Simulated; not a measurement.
# Os4As4Se4, r2SCAN: a self-consistent calculation at fixed positions

Program: an electronic-structure code (development build), plane waves with its own PAW datasets. The cell is a known structure type with other elements put in, at an estimated volume. It was generated, and needn't be a real material.

## Input

Lengths are in Å, energies in eV and positions fractional. Keys for the starting density, mixing and convergence are left out.

```yaml
crystal:
  lattice:
    - [5.892811, 0.0, 0.0]
    - [0.0, 5.892811, 0.0]
    - [0.0, 0.0, 5.892811]
  atoms:
    - { symbol: Os, position: [0.0001, 0.0001, 0.0001] }
    - { symbol: Os, position: [0.4999, 0.9999, 0.5001] }
    - { symbol: Os, position: [0.5001, 0.4999, 0.9999] }
    - { symbol: Os, position: [0.9999, 0.5001, 0.4999] }
    - { symbol: As, position: [0.6208, 0.6208, 0.6208] }
    - { symbol: As, position: [0.8792, 0.3792, 0.1208] }
    - { symbol: As, position: [0.1208, 0.8792, 0.3792] }
    - { symbol: As, position: [0.3792, 0.1208, 0.8792] }
    - { symbol: Se, position: [0.3789, 0.3789, 0.3789] }
    - { symbol: Se, position: [0.1211, 0.6211, 0.8789] }
    - { symbol: Se, position: [0.8789, 0.1211, 0.6211] }
    - { symbol: Se, position: [0.6211, 0.8789, 0.1211] }
kpoints:
  mp_grid: { grid: [3, 3, 3], shift: [0.0, 0.0, 0.0] }
magnetization:
  spin_polarized: false
scf:
  occupations: { method: fermi_dirac }
  lower_state_search: "off"
hamiltonian:
  pseudopotentials: { kind: paw }
  xc: r2scan
basis:
  ecutwfc: 500
```

## Result

- Free energy: -86961.7437 eV per cell, -7246.8120 eV per atom (its zero depends on the PAW datasets)
- Energy extrapolated to zero smearing: -86961.5256 eV per cell
- Valence electrons: 188
- k-points at the start of the run: 4
- Spin: not polarised

Electrons near each atom are the smooth valence density's integral over a sphere (radii in Å: Os 1.40, As 1.40, Se 1.40). The spheres may overlap, only waves up to 11 Å⁻¹ are summed, and the values aren't ionic charges.

| Atom | Electrons |
|---|---|
| Os 1 | 15.19 |
| Os 2 | 15.19 |
| Os 3 | 15.19 |
| Os 4 | 15.19 |
| As 5 | 14.42 |
| As 6 | 14.42 |
| As 7 | 14.42 |
| As 8 | 14.42 |
| Se 9 | 15.41 |
| Se 10 | 15.41 |
| Se 11 | 15.41 |
| Se 12 | 15.41 |

Long-wave Fourier components of the smooth valence density, as the integral over the cell of the density times exp(-iG·r), in electrons:

| h k l | d, Å | Re | Im |
|---|---|---|---|
| 0 1 1 | 4.167 | 0.00 | 1.68 |
| 0 1 -1 | 4.167 | 0.00 | 1.68 |
| 1 0 1 | 4.167 | 0.00 | 1.68 |
| 1 0 -1 | 4.167 | 0.00 | -1.68 |
| 1 1 0 | 4.167 | 0.00 | 1.68 |
| 1 -1 0 | 4.167 | 0.00 | 1.68 |
| 1 1 1 | 3.402 | 6.82 | 1.23 |
| 1 1 -1 | 3.402 | 6.82 | -1.23 |
| 1 -1 1 | 3.402 | 6.82 | -1.23 |
| 1 -1 -1 | 3.402 | 6.82 | 1.23 |
| 0 0 2 | 2.946 | 40.1 | 0.00 |
| 0 2 0 | 2.946 | 40.1 | 0.00 |
| 2 0 0 | 2.946 | 40.1 | 0.00 |
| 0 1 2 | 2.635 | 0.00 | -2.29 |

This state isn't known to be the ground state.
